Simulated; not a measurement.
# P2Cu2Th, revPBE: a self-consistent calculation at fixed positions

Program: an electronic-structure code (development build), plane waves with its own PAW datasets. The cell matches entry 8103563 of the Crystallography Open Database, at 1.046 times its volume per atom.

## Input

Lengths are in Å, energies in eV and positions fractional. Keys for the starting density, mixing and convergence are left out.

```yaml
crystal:
  lattice:
    - [2.044504, 3.541185, 0.0]
    - [-2.044504, 3.541185, 0.0]
    - [0.0, 0.0, 6.566981]
  atoms:
    - { symbol: P, position: [0.3333, 0.3334, 0.2645] }
    - { symbol: P, position: [0.6667, 0.6666, 0.7355] }
    - { symbol: Cu, position: [0.3333, 0.3334, 0.637] }
    - { symbol: Cu, position: [0.6667, 0.6666, 0.363] }
    - { symbol: Th, position: [0.0, 0.0, 0.0] }
kpoints:
  mp_grid: { grid: [5, 5, 3], shift: [0.0, 0.0, 0.5] }
magnetization:
  spin_polarized: false
scf:
  occupations: { method: fermi_dirac }
  lower_state_search: "off"
hamiltonian:
  pseudopotentials: { kind: paw }
  xc: revpbe
basis:
  ecutwfc: 420
```

## Result

- Free energy: -28024.2619 eV per cell, -5604.8524 eV per atom (its zero depends on the PAW datasets)
- Energy extrapolated to zero smearing: -28024.2575 eV per cell
- Valence electrons: 60
- k-points at the start of the run: 24
- Spin: not polarised

Electrons near each atom are the smooth valence density's integral over a sphere (radii in Å: P 1.39, Cu 1.40, Th 1.40). The spheres may overlap, only waves up to 11 Å⁻¹ are summed, and the values aren't ionic charges.

| Atom | Electrons |
|---|---|
| P 1 | 4.73 |
| P 2 | 4.73 |
| Cu 3 | 18.57 |
| Cu 4 | 18.57 |
| Th 5 | 8.53 |

Long-wave Fourier components of the smooth valence density, as its integral over the cell times exp(-iG·r), in electrons:

| h k l | d, Å | Re | Im |
|---|---|---|---|
| 0 0 1 | 6.567 | -14.8 | 0.00 |
| 1 0 0 | 3.541 | -12.9 | 0.00 |
| 1 1 0 | 3.541 | -12.9 | 0.00 |
| 0 1 0 | 3.541 | -12.9 | 0.00 |
| 0 0 2 | 3.284 | -4.30 | 0.00 |
| 1 0 1 | 3.117 | 29.9 | 0.00 |
| 1 0 -1 | 3.117 | -2.22 | 0.00 |
| 1 1 1 | 3.117 | -2.22 | 0.00 |
| 1 1 -1 | 3.117 | 29.9 | 0.00 |
| 0 1 1 | 3.117 | 29.9 | 0.00 |
| 0 1 -1 | 3.117 | -2.21 | 0.00 |
| 1 0 2 | 2.408 | -16.8 | 0.00 |
| 1 0 -2 | 2.408 | 27.1 | 0.00 |
| 1 1 2 | 2.408 | 27.1 | 0.00 |

This state isn't known to be the ground state.
